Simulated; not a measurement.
# Ho3Rh3Tl3, PBE: a self-consistent calculation at fixed positions

Program: an electronic-structure code (development build), plane waves with its own PAW datasets. The cell is a known structure type with other elements put in, then strained and with its atoms displaced. It was generated, and needn't be a real material.

## Input

Lengths are in Å, energies in eV and positions fractional. Keys for the starting density, mixing and convergence are left out.

```yaml
crystal:
  lattice:
    - [7.622327, 0.046839, 0.008102]
    - [-3.770599, 6.791526, -0.08601]
    - [0.003903, -0.045586, 3.660582]
  atoms:
    - { symbol: Ho, position: [0.608566, 0.021171, 0.534504] }
    - { symbol: Ho, position: [0.396692, 0.404674, 0.452454] }
    - { symbol: Ho, position: [0.00734, 0.604156, 0.475984] }
    - { symbol: Rh, position: [0.326486, 0.655724, 0.044363] }
    - { symbol: Rh, position: [0.654624, 0.338085, 0.952563] }
    - { symbol: Tl, position: [0.251316, 0.008942, 0.004457] }
    - { symbol: Tl, position: [0.776867, 0.741385, 0.984091] }
    - { symbol: Tl, position: [0.013903, 0.243001, 0.96271] }
    - { symbol: Rh, position: [0.057798, 0.053487, 0.519899] }
kpoints:
  mp_grid: { grid: [3, 3, 5], shift: [0.5, 0.0, 0.0] }
magnetization:
  spin_polarized: false
scf:
  occupations: { method: fermi_dirac }
  lower_state_search: "off"
hamiltonian:
  pseudopotentials: { kind: paw }
  xc: pbe
basis:
  ecutwfc: 420
```

## Result

- Free energy: -87493.6290 eV per cell, -9721.5143 eV per atom (its zero depends on the PAW datasets)
- Energy extrapolated to zero smearing: -87492.5950 eV per cell
- Valence electrons: 153
- k-points at the start of the run: 23
- Spin: not polarised

Electrons near each atom are the smooth valence density's integral over a sphere (radii in Å: Ho 1.40, Rh 1.40, Tl 1.40). The spheres may overlap, only waves up to 11 Å⁻¹ are summed, and the values aren't ionic charges.

| Atom | Electrons |
|---|---|
| Ho 1 | 18.97 |
| Ho 2 | 19.12 |
| Ho 3 | 19.02 |
| Rh 4 | 16.21 |
| Rh 5 | 16.25 |
| Tl 6 | 11.66 |
| Tl 7 | 11.42 |
| Tl 8 | 11.72 |
| Rh 9 | 16.83 |

Long-wave Fourier components of the smooth valence density, as its integral over the cell times exp(-iG·r), in electrons:

| h k l | d, Å | Re | Im |
|---|---|---|---|
| 0 1 0 | 6.813 | -2.93 | -7.75 |
| 1 0 0 | 6.687 | 0.74 | -7.98 |
| 1 -1 0 | 6.618 | 2.01 | -3.52 |
| 1 1 0 | 3.923 | 8.02 | 14.0 |
| 1 -2 0 | 3.881 | 4.65 | 18.5 |
| 2 -1 0 | 3.811 | 13.6 | -19.4 |
| 0 0 1 | 3.660 | -8.56 | 0.79 |
| 0 2 0 | 3.406 | 15.0 | -14.6 |
| 2 0 0 | 3.343 | 11.8 | -9.31 |
| 2 -2 0 | 3.309 | 15.4 | -1.64 |
| 0 1 -1 | 3.257 | -13.0 | -5.12 |
| 1 0 -1 | 3.224 | 4.56 | 1.11 |
| 1 -1 1 | 3.222 | -1.22 | -4.33 |
| 1 0 1 | 3.197 | -16.2 | 4.24 |

This state isn't known to be the ground state.
